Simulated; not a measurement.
# Zn2Al2Se4, LDA with spin-orbit coupling: a self-consistent calculation at fixed positions

Program: an electronic-structure code (development build), plane waves with its own PAW datasets. The cell is a known structure type with other elements put in, at an estimated volume, with no exact symmetry. It was generated, and needn't be a real material.

## Input

Lengths are in Å, energies in eV and positions fractional. Keys for the starting density, mixing and convergence are left out.

```yaml
crystal:
  lattice:
    - [0.02506491, 5.7905864, 0.02463723]
    - [5.78514352, 0.02506491, -0.03182615]
    - [2.93377367, 2.88563299, -5.19149782]
  atoms:
    - { symbol: Zn, position: [0.950285, 0.007448, 0.026642] }
    - { symbol: Zn, position: [0.738528, 0.192225, 0.490581] }
    - { symbol: Al, position: [0.514982, 0.50531, 0.990389] }
    - { symbol: Al, position: [0.240044, 0.698029, 0.518399] }
    - { symbol: Se, position: [0.353315, 0.419654, 0.737537] }
    - { symbol: Se, position: [0.581328, 0.10404, 0.249548] }
    - { symbol: Se, position: [0.862026, 0.828536, 0.797949] }
    - { symbol: Se, position: [0.139923, 0.678796, 0.232138] }
kpoints:
  mp_grid: { grid: [4, 4, 4], shift: [0.5, 0.5, 0.5] }
magnetization:
  noncollinear: true
  spin_orbit: true
scf:
  occupations: { method: fermi_dirac }
hamiltonian:
  pseudopotentials: { kind: paw_fr }
  xc: lda
basis:
  ecutwfc: 420
```

## Result

- Free energy: -29052.8766 eV per cell, -3631.6096 eV per atom (its zero depends on the PAW datasets)
- Energy extrapolated to zero smearing: -29052.8029 eV per cell
- Valence electrons: 94
- k-points at the start of the run: 32
- Spin: spinor wavefunctions, with every site's spin moment under 0.01 μB

Electrons near each atom are the smooth valence density's integral over a sphere (radii in Å: Zn 1.40, Al 1.40, Se 1.40). The spheres may overlap, only waves up to 11 Å⁻¹ are summed, and the values aren't ionic charges.

| Atom | Electrons |
|---|---|
| Zn 1 | 11.56 |
| Zn 2 | 11.19 |
| Al 3 | 2.41 |
| Al 4 | 2.98 |
| Se 5 | 15.39 |
| Se 6 | 15.36 |
| Se 7 | 15.31 |
| Se 8 | 15.20 |

Long-wave Fourier components of the smooth valence density, as its integral over the cell times exp(-iG·r), in electrons:

| h k l | d, Å | Re | Im |
|---|---|---|---|
| 0 0 1 | 5.188 | 4.45 | -2.62 |
| 0 1 1 | 5.076 | 5.91 | 0.33 |
| 1 0 0 | 5.075 | 4.98 | 7.67 |
| 1 0 1 | 5.038 | 11.4 | -0.86 |
| 0 1 0 | 5.029 | 11.2 | 0.92 |
| 1 1 1 | 4.110 | -0.63 | -3.09 |
| 1 -1 0 | 4.075 | -1.11 | 4.04 |
| 1 -1 -1 | 3.226 | 25.0 | -43.6 |
| 1 1 2 | 3.224 | 17.1 | -40.1 |
| 1 1 0 | 3.219 | 15.2 | 48.8 |
| 1 -1 1 | 3.183 | 12.6 | 41.0 |
| 0 1 2 | 2.983 | 8.16 | -10.4 |
| 1 0 -1 | 2.980 | 12.6 | -4.49 |
| 1 0 2 | 2.958 | 1.77 | 15.7 |

This state isn't known to be the ground state.
